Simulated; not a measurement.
# Nb4Ir4Ge4, a composed functional: a self-consistent calculation at fixed positions

Program: an electronic-structure code (development build), plane waves with its own PAW datasets. The cell matches entry 7222612 of the Crystallography Open Database, at 1.027 times its volume per atom.

## Input

Lengths are in Å, energies in eV and positions fractional. Keys for the starting density, mixing and convergence are left out.

```yaml
crystal:
  lattice:
    - [6.513031, 0.0, 0.0]
    - [0.0, 3.927212, 0.0]
    - [0.0, 0.0, 7.477958]
  atoms:
    - { symbol: Nb, position: [0.9746, 0.25, 0.6787] }
    - { symbol: Nb, position: [0.5254, 0.75, 0.1787] }
    - { symbol: Nb, position: [0.4746, 0.25, 0.8213] }
    - { symbol: Nb, position: [0.0254, 0.75, 0.3213] }
    - { symbol: Ir, position: [0.355, 0.25, 0.4382] }
    - { symbol: Ir, position: [0.145, 0.75, 0.9382] }
    - { symbol: Ir, position: [0.855, 0.25, 0.0618] }
    - { symbol: Ir, position: [0.645, 0.75, 0.5618] }
    - { symbol: Ge, position: [0.7389, 0.25, 0.3753] }
    - { symbol: Ge, position: [0.7611, 0.75, 0.8753] }
    - { symbol: Ge, position: [0.2389, 0.25, 0.1247] }
    - { symbol: Ge, position: [0.2611, 0.75, 0.6247] }
kpoints:
  mp_grid: { grid: [3, 5, 3], shift: [0.0, 0.5, 0.5] }
magnetization:
  spin_polarized: false
scf:
  occupations: { method: fermi_dirac }
  lower_state_search: "off"
hamiltonian:
  pseudopotentials: { kind: paw }
  xc: { exchange: r2scan, correlation: pbe }
basis:
  ecutwfc: 500
```

## Result

- Free energy: -83255.3544 eV per cell, -6937.9462 eV per atom (its zero depends on the PAW datasets)
- Energy extrapolated to zero smearing: -83255.2849 eV per cell
- Valence electrons: 176
- k-points at the start of the run: 12
- Spin: not polarised

Electrons near each atom are the smooth valence density's integral over a sphere (radii in Å: Nb 1.40, Ir 1.40, Ge 1.40). The spheres may overlap, only waves up to 11 Å⁻¹ are summed, and the values aren't ionic charges.

| Atom | Electrons |
|---|---|
| Nb 1 | 11.18 |
| Nb 2 | 11.18 |
| Nb 3 | 11.18 |
| Nb 4 | 11.18 |
| Ir 5 | 16.24 |
| Ir 6 | 16.24 |
| Ir 7 | 16.24 |
| Ir 8 | 16.24 |
| Ge 9 | 13.66 |
| Ge 10 | 13.66 |
| Ge 11 | 13.66 |
| Ge 12 | 13.66 |

Long-wave Fourier components of the smooth valence density, as its integral over the cell times exp(-iG·r), in electrons:

| h k l | d, Å | Re | Im |
|---|---|---|---|
| 1 0 1 | 4.911 | 16.6 | 0.00 |
| 1 0 -1 | 4.911 | 16.6 | 0.00 |
| 0 0 2 | 3.739 | 13.6 | 0.00 |
| 0 1 1 | 3.477 | -18.6 | 0.00 |
| 0 1 -1 | 3.477 | 18.6 | 0.00 |
| 2 0 0 | 3.256 | -23.1 | 0.00 |
| 1 0 2 | 3.243 | -12.9 | 0.00 |
| 1 0 -2 | 3.243 | 12.9 | 0.00 |
| 1 1 1 | 3.067 | 0.27 | 0.00 |
| 1 1 -1 | 3.067 | 0.27 | 0.00 |
| 1 -1 1 | 3.067 | -0.27 | 0.00 |
| 1 -1 -1 | 3.067 | -0.27 | 0.00 |
| 2 0 1 | 2.986 | 3.29 | 0.00 |
| 2 0 -1 | 2.986 | -3.29 | 0.00 |

This state isn't known to be the ground state.
